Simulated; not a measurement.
# Sn2W6, a composed functional: a self-consistent calculation at fixed positions

Program: an electronic-structure code (development build), plane waves with its own PAW datasets. The cell is a known structure type with other elements put in, then strained and with its atoms displaced. It was generated, and needn't be a real material.

## Input

Lengths are in Å, energies in eV and positions fractional. Keys for the starting density, mixing and convergence are left out.

```yaml
crystal:
  lattice:
    - [5.827011, -0.023856, 0.037711]
    - [-2.934165, 5.117182, 0.042121]
    - [0.030167, 0.056325, 4.767696]
  atoms:
    - { symbol: Sn, position: [0.336187, 0.672639, 0.25489] }
    - { symbol: Sn, position: [0.668084, 0.335072, 0.748014] }
    - { symbol: W, position: [0.823022, 0.661192, 0.250909] }
    - { symbol: W, position: [0.169346, 0.834037, 0.743797] }
    - { symbol: W, position: [0.332119, 0.159087, 0.239112] }
    - { symbol: W, position: [0.173085, 0.342629, 0.733151] }
    - { symbol: W, position: [0.835677, 0.165265, 0.244539] }
    - { symbol: W, position: [0.675639, 0.833695, 0.751751] }
kpoints:
  mp_grid: { grid: [4, 4, 4], shift: [0.0, 0.0, 0.5] }
magnetization:
  spin_polarized: false
scf:
  occupations: { method: fermi_dirac }
  lower_state_search: "off"
hamiltonian:
  pseudopotentials: { kind: paw }
  xc: { exchange: { b88: 0.15, slater: 0.85 }, correlation: pbe }
basis:
  ecutwfc: 420
```

## Result

- Free energy: -72312.4097 eV per cell, -9039.0512 eV per atom (its zero depends on the PAW datasets)
- Energy extrapolated to zero smearing: -72312.3247 eV per cell
- Valence electrons: 112
- k-points at the start of the run: 32
- Spin: not polarised

Electrons near each atom are the smooth valence density's integral over a sphere (radii in Å: Sn 1.40, W 1.40). The spheres may overlap, only waves up to 11 Å⁻¹ are summed, and the values aren't ionic charges.

| Atom | Electrons |
|---|---|
| Sn 1 | 12.62 |
| Sn 2 | 12.61 |
| W 3 | 12.42 |
| W 4 | 12.41 |
| W 5 | 12.40 |
| W 6 | 12.40 |
| W 7 | 12.39 |
| W 8 | 12.41 |

Long-wave Fourier components of the smooth valence density, as its integral over the cell times exp(-iG·r), in electrons:

| h k l | d, Å | Re | Im |
|---|---|---|---|
| 0 1 0 | 5.104 | -0.20 | 0.70 |
| 1 -1 0 | 5.079 | -0.01 | -0.18 |
| 1 0 0 | 5.042 | -0.69 | 0.35 |
| 0 0 1 | 4.766 | -0.87 | -0.03 |
| 0 1 1 | 3.526 | 2.10 | -1.30 |
| 1 0 1 | 3.504 | -1.47 | 1.54 |
| 1 -1 -1 | 3.477 | -1.14 | -1.01 |
| 1 -1 1 | 3.474 | 1.32 | -0.57 |
| 0 1 -1 | 3.443 | -0.02 | 0.51 |
| 1 0 -1 | 3.425 | 0.35 | 0.51 |
| 1 -2 0 | 2.949 | 1.79 | -0.70 |
| 1 1 0 | 2.928 | 1.91 | -0.78 |
| 2 -1 0 | 2.913 | 1.88 | 2.00 |
| 0 2 0 | 2.552 | -23.3 | 0.20 |

This state isn't known to be the ground state.
